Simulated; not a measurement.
# Ru2Sb4, a composed functional: a self-consistent calculation at fixed positions

Program: an electronic-structure code (development build), plane waves with its own PAW datasets. The cell is a slab in vacuum. It was generated, and needn't be a real material.

## Input

Lengths are in Å, energies in eV and positions fractional. Keys for the starting density, mixing and convergence are left out.

```yaml
crystal:
  lattice:
    - [5.973101, 0.0, 0.0]
    - [0.051704, -3.185845, 0.0]
    - [0.0, 0.0, 13.963839]
  atoms:
    - { symbol: Ru, position: [0.965966, 0.057763, 0.360018] }
    - { symbol: Ru, position: [0.479015, 0.442743, 0.102408] }
    - { symbol: Sb, position: [0.160033, 0.070664, 0.069043] }
    - { symbol: Sb, position: [0.786311, 0.070209, 0.190674] }
    - { symbol: Sb, position: [0.648624, 0.495866, 0.452915] }
    - { symbol: Sb, position: [0.286691, 0.470912, 0.281578] }
kpoints:
  mp_grid: { grid: [3, 6, 1], shift: [0.5, 0.5, 0.0] }
magnetization:
  spin_polarized: false
scf:
  occupations: { method: fermi_dirac }
  lower_state_search: "off"
hamiltonian:
  pseudopotentials: { kind: paw }
  xc: { exchange: r2scan, correlation: pbe }
basis:
  ecutwfc: 500
```

## Result

- Free energy: -37771.8434 eV per cell, -6295.3072 eV per atom (its zero depends on the PAW datasets)
- Energy extrapolated to zero smearing: -37771.7810 eV per cell
- Valence electrons: 92
- k-points at the start of the run: 9
- Spin: not polarised

Electrons near each atom are the smooth valence density's integral over a sphere (radii in Å: Ru 1.40, Sb 1.40). The spheres may overlap, only waves up to 11 Å⁻¹ are summed, and the values aren't ionic charges.

| Atom | Electrons |
|---|---|
| Ru 1 | 15.07 |
| Ru 2 | 15.34 |
| Sb 3 | 13.35 |
| Sb 4 | 13.21 |
| Sb 5 | 12.99 |
| Sb 6 | 13.10 |

Long-wave Fourier components of the smooth valence density, as its integral over the cell times exp(-iG·r), in electrons:

| h k l | d, Å | Re | Im |
|---|---|---|---|
| 0 0 1 | 13.964 | 4.23 | -59.5 |
| 0 0 2 | 6.982 | -1.07 | -6.27 |
| 1 0 0 | 5.972 | -0.98 | 0.60 |
| 1 0 1 | 5.491 | -5.40 | -18.3 |
| 1 0 -1 | 5.491 | -3.59 | -13.0 |
| 0 0 3 | 4.655 | -1.45 | -23.7 |
| 1 0 2 | 4.538 | -12.0 | 15.5 |
| 1 0 -2 | 4.538 | -2.03 | -10.5 |
| 1 0 3 | 3.671 | 17.5 | -15.6 |
| 1 0 -3 | 3.671 | 14.1 | -23.2 |
| 0 0 4 | 3.491 | -9.71 | -7.83 |
| 0 1 0 | 3.186 | -1.66 | -17.2 |
| 0 1 1 | 3.106 | -4.17 | -6.26 |
| 0 1 -1 | 3.106 | 19.6 | -3.77 |

This state isn't known to be the ground state.
